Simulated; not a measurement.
# HfSiCu2S4, PBE with spin-orbit coupling: a self-consistent calculation at fixed positions

Program: an electronic-structure code (development build), plane waves with its own PAW datasets. The cell is a known structure type with other elements put in, then strained and with its atoms displaced. It was generated, and needn't be a real material.

## Input

Lengths are in Å, energies in eV and positions fractional. Keys for the starting density, mixing and convergence are left out.

```yaml
crystal:
  lattice:
    - [-0.005718, 5.260179, -0.001006]
    - [5.277408, -0.005718, -0.00932]
    - [2.644977, 2.628216, -5.171251]
  atoms:
    - { symbol: Hf, position: [0.999436, 0.99979, 0.995695] }
    - { symbol: Si, position: [0.485498, 0.492214, 0.00403] }
    - { symbol: Cu, position: [0.74144, 0.258578, 0.502875], spin: 1, spin_axis: [0.41487, 0.41225, -0.81113] }
    - { symbol: Cu, position: [0.246478, 0.747634, 0.506569], spin: 1, spin_axis: [0.41487, 0.41225, -0.81113] }
    - { symbol: S, position: [0.382105, 0.3843, 0.761804] }
    - { symbol: S, position: [0.605913, 0.151466, 0.244005] }
    - { symbol: S, position: [0.852831, 0.852629, 0.762728] }
    - { symbol: S, position: [0.162357, 0.607822, 0.248418] }
kpoints:
  mp_grid: { grid: [4, 4, 4], shift: [0.0, 0.0, 0.5] }
magnetization:
  noncollinear: true
  spin_orbit: true
scf:
  occupations: { method: fermi_dirac, width: 0.1344 }
hamiltonian:
  pseudopotentials: { kind: paw_fr }
  xc: pbe
basis:
  ecutwfc: 420
```

## Result

- Free energy: -33238.2598 eV per cell, -4154.7825 eV per atom (its zero depends on the PAW datasets)
- Energy extrapolated to zero smearing: -33238.1376 eV per cell
- Valence electrons: 92
- k-points at the start of the run: 64
- Spin: spinor wavefunctions, with every site's spin moment under 0.01 μB

Electrons near each atom are the smooth valence density's integral over a sphere (radii in Å: Hf 1.40, Si 1.40, Cu 1.40, S 1.32). The spheres may overlap, only waves up to 11 Å⁻¹ are summed, and the values aren't ionic charges.

| Atom | Electrons |
|---|---|
| Hf 1 | 24.42 |
| Si 2 | 4.24 |
| Cu 3 | 18.74 |
| Cu 4 | 18.83 |
| S 5 | 5.76 |
| S 6 | 5.67 |
| S 7 | 5.69 |
| S 8 | 5.70 |

Long-wave Fourier components of the smooth valence density, as its integral over the cell times exp(-iG·r), in electrons:

| h k l | d, Å | Re | Im |
|---|---|---|---|
| 0 0 1 | 5.166 | -8.67 | 1.55 |
| 0 1 1 | 4.707 | 18.7 | 0.73 |
| 0 1 0 | 4.693 | 16.7 | -0.30 |
| 1 0 1 | 4.688 | 18.5 | 1.21 |
| 1 0 0 | 4.687 | 17.1 | -0.63 |
| 1 -1 0 | 3.730 | -9.85 | -1.46 |
| 1 1 1 | 3.721 | -10.3 | 0.65 |
| 1 -1 -1 | 3.027 | 47.8 | -8.32 |
| 1 1 2 | 3.024 | 47.1 | -10.7 |
| 1 -1 1 | 3.021 | 48.0 | 11.8 |
| 1 1 0 | 3.016 | 47.6 | 11.3 |
| 0 1 2 | 2.889 | 16.4 | 1.01 |
| 1 0 2 | 2.882 | 15.9 | 1.36 |
| 1 0 -1 | 2.881 | 17.0 | -0.76 |

This state isn't known to be the ground state.
